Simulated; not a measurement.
# YCd2, a composed functional: a self-consistent calculation at fixed positions

Program: an electronic-structure code (development build), plane waves with its own PAW datasets. The cell is a known structure type with other elements put in, then strained and with its atoms displaced. It was generated, and needn't be a real material.

## Input

Lengths are in Å, energies in eV and positions fractional. Keys for the starting density, mixing and convergence are left out.

```yaml
crystal:
  lattice:
    - [-0.054201, 3.671225, -0.010008]
    - [3.765778, -0.054201, 0.029643]
    - [1.818814, 1.820996, -4.687297]
  atoms:
    - { symbol: "Y", position: [0.01992, 0.057258, 0.05546] }
    - { symbol: Cd, position: [0.443298, 0.445415, 0.3739] }
    - { symbol: Cd, position: [0.62021, 0.707698, 0.6721] }
kpoints:
  mp_grid: { grid: [5, 5, 4], shift: [0.0, 0.0, 0.5] }
magnetization:
  spin_polarized: false
scf:
  occupations: { method: fermi_dirac }
  lower_state_search: "off"
hamiltonian:
  pseudopotentials: { kind: paw }
  xc: { exchange: r2scan, correlation: pbesol }
basis:
  ecutwfc: 500
```

## Result

- Free energy: -20419.3977 eV per cell, -6806.4659 eV per atom (its zero depends on the PAW datasets)
- Energy extrapolated to zero smearing: -20419.3676 eV per cell
- Valence electrons: 51
- k-points at the start of the run: 50
- Spin: not polarised

Electrons near each atom are the smooth valence density's integral over a sphere (radii in Å: Y 1.40, Cd 1.40). The spheres may overlap, only waves up to 11 Å⁻¹ are summed, and the values aren't ionic charges.

| Atom | Electrons |
|---|---|
| Y 1 | 9.00 |
| Cd 2 | 19.10 |
| Cd 3 | 19.06 |

Long-wave Fourier components of the smooth valence density, as the integral over the cell of the density times exp(-iG·r), in electrons:

| h k l | d, Å | Re | Im |
|---|---|---|---|
| 0 0 1 | 4.697 | -12.3 | 0.17 |
| 0 1 0 | 3.513 | -12.1 | 7.19 |
| 0 1 1 | 3.475 | 0.11 | -0.72 |
| 1 0 1 | 3.424 | 7.51 | -3.53 |
| 1 0 0 | 3.413 | -18.4 | 4.19 |
| 1 -1 0 | 2.667 | 27.2 | 7.64 |
| 1 1 1 | 2.590 | 13.9 | -15.1 |
| 0 1 -1 | 2.426 | 25.2 | -7.49 |
| 0 1 2 | 2.389 | 16.4 | -17.4 |
| 1 0 2 | 2.388 | 17.6 | -10.8 |
| 1 0 -1 | 2.376 | 24.3 | -0.32 |
| 0 0 2 | 2.348 | -3.32 | -0.61 |
| 1 -1 1 | 2.334 | -13.2 | -2.76 |
| 1 -1 -1 | 2.304 | -3.92 | -1.16 |

This state isn't known to be the ground state.
